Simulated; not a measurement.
# W2, PBE with spin-orbit coupling: a self-consistent calculation at fixed positions

Program: an electronic-structure code (development build), plane waves with its own PAW datasets. The cell is strained, with displaced atoms. It was generated, and needn't be a real material.

## Input

Lengths are in Å, energies in eV and positions fractional. Keys for the starting density, mixing and convergence are left out.

```yaml
crystal:
  lattice:
    - [-3.145248, -0.125773, 3.102417]
    - [1.550762, -1.659722, 1.592233]
    - [1.63492, 1.702264, 1.550618]
  atoms:
    - { symbol: W, position: [0.999049, 0.974622, 0.054718], spin: 1, spin_axis: [0.57893, 0.60278, 0.54908] }
    - { symbol: W, position: [0.506958, 0.514486, 0.503314], spin: 1, spin_axis: [0.57893, 0.60278, 0.54908] }
kpoints:
  mp_grid: { grid: [4, 7, 7], shift: [0.0, 0.0, 0.5] }
magnetization:
  noncollinear: true
  spin_orbit: true
scf:
  occupations: { method: cold, width: 0.0533 }
hamiltonian:
  pseudopotentials: { kind: paw_fr }
  xc: pbe
basis:
  ecutwfc: 420
```

## Result

- Free energy: -20818.7551 eV per cell, -10409.3775 eV per atom (its zero depends on the PAW datasets)
- Energy extrapolated to zero smearing: -20818.7549 eV per cell
- Valence electrons: 28
- k-points at the start of the run: 99
- Spin: spinor wavefunctions, with every site's spin moment under 0.01 μB

Electrons near each atom are the smooth valence density's integral over a sphere (radii in Å: W 1.40). The spheres may overlap, only waves up to 11 Å⁻¹ are summed, and the values aren't ionic charges.

| Atom | Electrons |
|---|---|
| W 1 | 12.57 |
| W 2 | 12.57 |

Long-wave Fourier components of the smooth valence density, as its integral over the cell times exp(-iG·r), in electrons:

| h k l | d, Å | Re | Im |
|---|---|---|---|
| 1 0 0 | 4.413 | 0.01 | 0.51 |
| 0 0 1 | 2.709 | -0.38 | -2.08 |
| 0 1 0 | 2.663 | -0.06 | 1.61 |
| 1 0 -1 | 2.364 | 10.2 | 1.68 |
| 1 1 0 | 2.317 | 10.0 | 0.15 |
| 1 0 1 | 2.257 | 9.39 | -1.91 |
| 1 -1 0 | 2.245 | 9.50 | -0.51 |
| 0 1 1 | 2.237 | 9.44 | -1.41 |
| 2 0 0 | 2.206 | 9.26 | -0.35 |
| 1 -1 -1 | 2.006 | -0.06 | 0.47 |
| 1 1 1 | 1.985 | -0.01 | -0.08 |
| 2 0 -1 | 1.756 | -0.17 | 1.16 |
| 2 1 0 | 1.730 | 0.00 | 0.93 |
| 0 1 -1 | 1.679 | 4.76 | 1.05 |

This state isn't known to be the ground state.
